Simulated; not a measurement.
# Te4CdAl2, a composed functional: a self-consistent calculation at fixed positions

Program: an electronic-structure code (development build), plane waves with its own PAW datasets. The cell matches entry 1537370 of the Crystallography Open Database, at 1.038 times its volume per atom.

## Input

Lengths are in Å, energies in eV and positions fractional. Keys for the starting density, mixing and convergence are left out.

```yaml
crystal:
  lattice:
    - [0.0, 6.086308, 0.0]
    - [6.086308, 0.0, 0.0]
    - [3.043154, 3.043154, -6.181485]
  atoms:
    - { symbol: Te, position: [0.375, 0.375, 0.75] }
    - { symbol: Te, position: [0.625, 0.125, 0.25] }
    - { symbol: Te, position: [0.875, 0.875, 0.75] }
    - { symbol: Te, position: [0.125, 0.625, 0.25] }
    - { symbol: Cd, position: [0.0, 0.0, 0.0] }
    - { symbol: Al, position: [0.75, 0.25, 0.5] }
    - { symbol: Al, position: [0.5, 0.5, 0.0] }
kpoints:
  mp_grid: { grid: [2, 2, 2], shift: [0, 0, 0] }
magnetization:
  spin_polarized: false
scf:
  occupations: { method: gaussian, width: 0.2522 }
hamiltonian:
  pseudopotentials: { kind: paw }
  xc: { exchange: pbe, correlation: pbe, exx: { coeff: 0.13 } }
basis:
  ecutwfc: 420
```

## Result

The hybrid ran on the mesh above. Its free energy and density were then corrected to a 4×4×3 mesh, by adding the change that a PBE run showed between the two meshes.

- Free energy: -37261.8329 eV per cell, -5323.1190 eV per atom (its zero depends on the PAW datasets)
- Valence electrons: 90
- k-points at the start of the run: 4
- Spin: not polarised

Electrons near each atom are the smooth valence density's integral over a sphere (radii in Å: Te 1.40, Cd 1.40, Al 1.40). The spheres may overlap, only waves up to 11 Å⁻¹ are summed, and the values aren't ionic charges.

| Atom | Electrons |
|---|---|
| Te 1 | 14.24 |
| Te 2 | 14.24 |
| Te 3 | 14.24 |
| Te 4 | 14.24 |
| Cd 5 | 18.96 |
| Al 6 | 2.02 |
| Al 7 | 2.01 |

Long-wave Fourier components of the smooth valence density, as its integral over the cell times exp(-iG·r), in electrons:

| h k l | d, Å | Re | Im |
|---|---|---|---|
| 0 0 1 | 6.181 | 17.9 | 0.00 |
| 0 1 0 | 5.460 | 15.7 | -1.66 |
| 0 1 1 | 5.460 | 15.7 | 1.66 |
| 1 0 0 | 5.460 | 15.7 | 1.66 |
| 1 0 1 | 5.460 | 15.7 | -1.66 |
| 1 1 1 | 4.304 | 16.0 | 0.00 |
| 1 -1 0 | 4.304 | 16.0 | 0.00 |
| 1 1 0 | 3.532 | 16.4 | 42.9 |
| 1 1 2 | 3.532 | 16.4 | -42.9 |
| 1 -1 1 | 3.532 | 16.4 | 42.9 |
| 1 -1 -1 | 3.532 | 16.4 | -42.9 |
| 0 1 2 | 3.412 | 13.9 | -0.56 |
| 0 1 -1 | 3.412 | 13.9 | 0.56 |
| 1 0 2 | 3.412 | 13.9 | 0.56 |

This state isn't known to be the ground state.
